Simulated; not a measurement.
# IrCd2Na3O6, PBE: a self-consistent calculation at fixed positions

Program: an electronic-structure code (development build), plane waves with its own PAW datasets. The cell is a slab in vacuum. It was generated, and needn't be a real material.

## Input

Lengths are in Å, energies in eV and positions fractional. Keys for the starting density, mixing and convergence are left out.

```yaml
crystal:
  lattice:
    - [5.663079, 0.0, 0.0]
    - [-3.100349, 4.870275, 0.0]
    - [0.0, 0.0, 18.589717]
  atoms:
    - { symbol: Ir, position: [0.178937, 0.12147, 0.53563314] }
    - { symbol: Cd, position: [0.840757, 0.450561, 0.53079884] }
    - { symbol: Cd, position: [0.559625, 0.823073, 0.5462727] }
    - { symbol: Na, position: [0.531007, 0.545452, 0.40385058] }
    - { symbol: Na, position: [0.837472, 0.181464, 0.39432592] }
    - { symbol: Na, position: [0.191232, 0.843294, 0.40038707] }
    - { symbol: O, position: [0.884138, 0.12072, 0.59735571] }
    - { symbol: O, position: [0.182447, 0.424161, 0.48222208] }
    - { symbol: O, position: [0.517773, 0.175571, 0.47984758] }
    - { symbol: O, position: [0.199942, 0.83602, 0.60567408] }
    - { symbol: O, position: [0.923331, 0.87779, 0.47207295] }
    - { symbol: O, position: [0.468539, 0.374951, 0.59886053] }
kpoints:
  mp_grid: { grid: [4, 4, 1], shift: [0.0, 0.0, 0.0] }
magnetization:
  spin_polarized: false
scf:
  occupations: { method: fermi_dirac }
hamiltonian:
  pseudopotentials: { kind: paw }
  xc: pbe
basis:
  ecutwfc: 420
```

## Result

- Free energy: -36299.5146 eV per cell, -3024.9595 eV per atom (its zero depends on the PAW datasets)
- Energy extrapolated to zero smearing: -36299.3668 eV per cell
- Valence electrons: 120
- k-points at the start of the run: 10
- Spin: not polarised

Electrons near each atom are the smooth valence density's integral over a sphere (radii in Å: Ir 1.40, Cd 1.40, Na 1.40, O 0.95). The spheres may overlap, only waves up to 11 Å⁻¹ are summed, and the values aren't ionic charges.

| Atom | Electrons |
|---|---|
| Ir 1 | 16.67 |
| Cd 2 | 19.06 |
| Cd 3 | 18.90 |
| Na 4 | 8.40 |
| Na 5 | 8.35 |
| Na 6 | 8.46 |
| O 7 | 5.60 |
| O 8 | 5.66 |
| O 9 | 5.74 |
| O 10 | 5.41 |
| O 11 | 5.79 |
| O 12 | 5.55 |

Long-wave Fourier components of the smooth valence density, as its integral over the cell times exp(-iG·r), in electrons:

| h k l | d, Å | Re | Im |
|---|---|---|---|
| 0 0 1 | 18.590 | -108 | 5.84 |
| 0 0 2 | 9.295 | 77.7 | -12.2 |
| 0 0 3 | 6.197 | -40.4 | 18.5 |
| 1 -1 0 | 5.012 | 0.98 | -0.23 |
| 0 1 0 | 4.870 | 5.61 | -4.24 |
| 1 -1 1 | 4.839 | -1.18 | 1.28 |
| 1 -1 -1 | 4.839 | -1.00 | -0.48 |
| 1 0 0 | 4.777 | 0.52 | 4.63 |
| 0 1 1 | 4.711 | -3.80 | 6.38 |
| 0 1 -1 | 4.711 | -5.09 | 1.99 |
| 0 0 4 | 4.647 | 8.79 | -24.1 |
| 1 0 1 | 4.627 | -0.10 | -6.09 |
| 1 0 -1 | 4.627 | -1.18 | -3.41 |
| 1 -1 2 | 4.411 | 2.14 | -1.88 |

This state isn't known to be the ground state.
